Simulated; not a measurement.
# BrO3K, PBE: a self-consistent calculation at fixed positions

Program: an electronic-structure code (development build), plane waves with its own PAW datasets. The cell is a known structure type with other elements put in, then strained and with its atoms displaced. It was generated, and needn't be a real material.

## Input

Lengths are in Å, energies in eV and positions fractional. Keys for the starting density, mixing and convergence are left out.

```yaml
crystal:
  lattice:
    - [3.012069, 1.697831, 2.561262]
    - [-2.99356, 1.797794, 2.469792]
    - [0.095825, -3.425448, 2.466899]
  atoms:
    - { symbol: Br, position: [0.487364, 0.507251, 0.503433] }
    - { symbol: O, position: [0.54993, 0.103566, 0.546364] }
    - { symbol: O, position: [0.555701, 0.555434, 0.122394] }
    - { symbol: O, position: [0.103723, 0.549191, 0.554412] }
    - { symbol: K, position: [0.007602, 0.020654, 0.006706] }
kpoints:
  mp_grid: { grid: [4, 4, 4], shift: [0.0, 0.5, 0.5] }
magnetization:
  spin_polarized: false
scf:
  occupations: { method: fermi_dirac }
  lower_state_search: "off"
hamiltonian:
  pseudopotentials: { kind: paw }
  xc: pbe
basis:
  ecutwfc: 420
```

## Result

- Free energy: -6018.6739 eV per cell, -1203.7348 eV per atom (its zero depends on the PAW datasets)
- Energy extrapolated to zero smearing: -6018.6739 eV per cell
- Valence electrons: 34
- k-points at the start of the run: 32
- Spin: not polarised

Electrons near each atom are the smooth valence density's integral over a sphere (radii in Å: Br 1.40, O 0.95, K 1.40). The spheres may overlap, only waves up to 11 Å⁻¹ are summed, and the values aren't ionic charges.

| Atom | Electrons |
|---|---|
| Br 1 | 8.02 |
| O 2 | 5.65 |
| O 3 | 5.76 |
| O 4 | 5.74 |
| K 5 | 7.83 |

Long-wave Fourier components of the smooth valence density, as the integral over the cell of the density times exp(-iG·r), in electrons:

| h k l | d, Å | Re | Im |
|---|---|---|---|
| 1 0 0 | 4.298 | -3.31 | -0.35 |
| 0 1 0 | 4.275 | -3.31 | -0.45 |
| 0 0 1 | 4.218 | -3.72 | -0.53 |
| 1 0 1 | 3.079 | 7.01 | 4.94 |
| 1 1 0 | 3.063 | 5.92 | 3.66 |
| 0 1 -1 | 3.034 | 3.73 | -0.60 |
| 1 -1 0 | 3.001 | 3.47 | 0.74 |
| 0 1 1 | 2.972 | 6.32 | 3.83 |
| 1 0 -1 | 2.946 | 3.47 | -0.32 |
| 1 -1 1 | 2.499 | 12.1 | -4.94 |
| 1 1 1 | 2.498 | 5.04 | -12.0 |
| 1 1 -1 | 2.459 | 12.3 | -4.93 |
| 1 -1 -1 | 2.394 | 11.8 | 4.98 |
| 2 0 0 | 2.149 | 10.4 | -7.55 |

This state isn't known to be the ground state.
